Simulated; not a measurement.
# Zr2Se, PBE: a self-consistent calculation at fixed positions

Program: an electronic-structure code (development build), plane waves with its own PAW datasets. The cell is a known structure type with other elements put in, then strained and with its atoms displaced. It was generated, and needn't be a real material.

## Input

Lengths are in Å, energies in eV and positions fractional. Keys for the starting density, mixing and convergence are left out.

```yaml
crystal:
  lattice:
    - [0.062473, 3.548976, 0.005714]
    - [3.608669, 0.062473, -0.017039]
    - [1.865514, 1.795684, -5.772952]
  atoms:
    - { symbol: Zr, position: [0.350157, 0.357589, 0.309574] }
    - { symbol: Zr, position: [0.66251, 0.674513, 0.674565] }
    - { symbol: Se, position: [0.006829, 0.012872, 0.994333] }
kpoints:
  mp_grid: { grid: [5, 5, 3], shift: [0.0, 0.5, 0.5] }
magnetization:
  spin_polarized: false
scf:
  occupations: { method: cold, width: 0.0215 }
  lower_state_search: "off"
hamiltonian:
  pseudopotentials: { kind: paw }
  xc: pbe
basis:
  ecutwfc: 420
```

## Result

- Free energy: -13838.0309 eV per cell, -4612.6770 eV per atom (its zero depends on the PAW datasets)
- Energy extrapolated to zero smearing: -13838.0309 eV per cell
- Valence electrons: 40
- k-points at the start of the run: 38
- Spin: not polarised

Electrons near each atom are the smooth valence density's integral over a sphere (radii in Å: Zr 1.40, Se 1.40). The spheres may overlap, only waves up to 11 Å⁻¹ are summed, and the values aren't ionic charges.

| Atom | Electrons |
|---|---|
| Zr 1 | 9.84 |
| Zr 2 | 9.84 |
| Se 3 | 14.97 |

Long-wave Fourier components of the smooth valence density, as its integral over the cell times exp(-iG·r), in electrons:

| h k l | d, Å | Re | Im |
|---|---|---|---|
| 0 0 1 | 5.767 | 6.17 | 0.10 |
| 0 1 1 | 3.452 | 4.49 | -0.16 |
| 0 1 0 | 3.433 | 4.47 | -0.22 |
| 1 0 0 | 3.394 | 4.29 | -0.21 |
| 1 0 1 | 3.387 | 4.68 | -0.15 |
| 0 0 2 | 2.884 | 3.49 | 0.04 |
| 0 1 2 | 2.644 | 19.8 | -0.11 |
| 0 1 -1 | 2.618 | 19.4 | -2.60 |
| 1 0 -1 | 2.612 | 19.4 | -1.64 |
| 1 0 2 | 2.603 | 19.4 | 0.85 |
| 1 1 1 | 2.575 | 19.2 | -1.73 |
| 1 -1 0 | 2.486 | 18.5 | 0.92 |
| 1 1 2 | 2.355 | 5.54 | -0.33 |
| 1 1 0 | 2.347 | 5.78 | -0.67 |

This state isn't known to be the ground state.
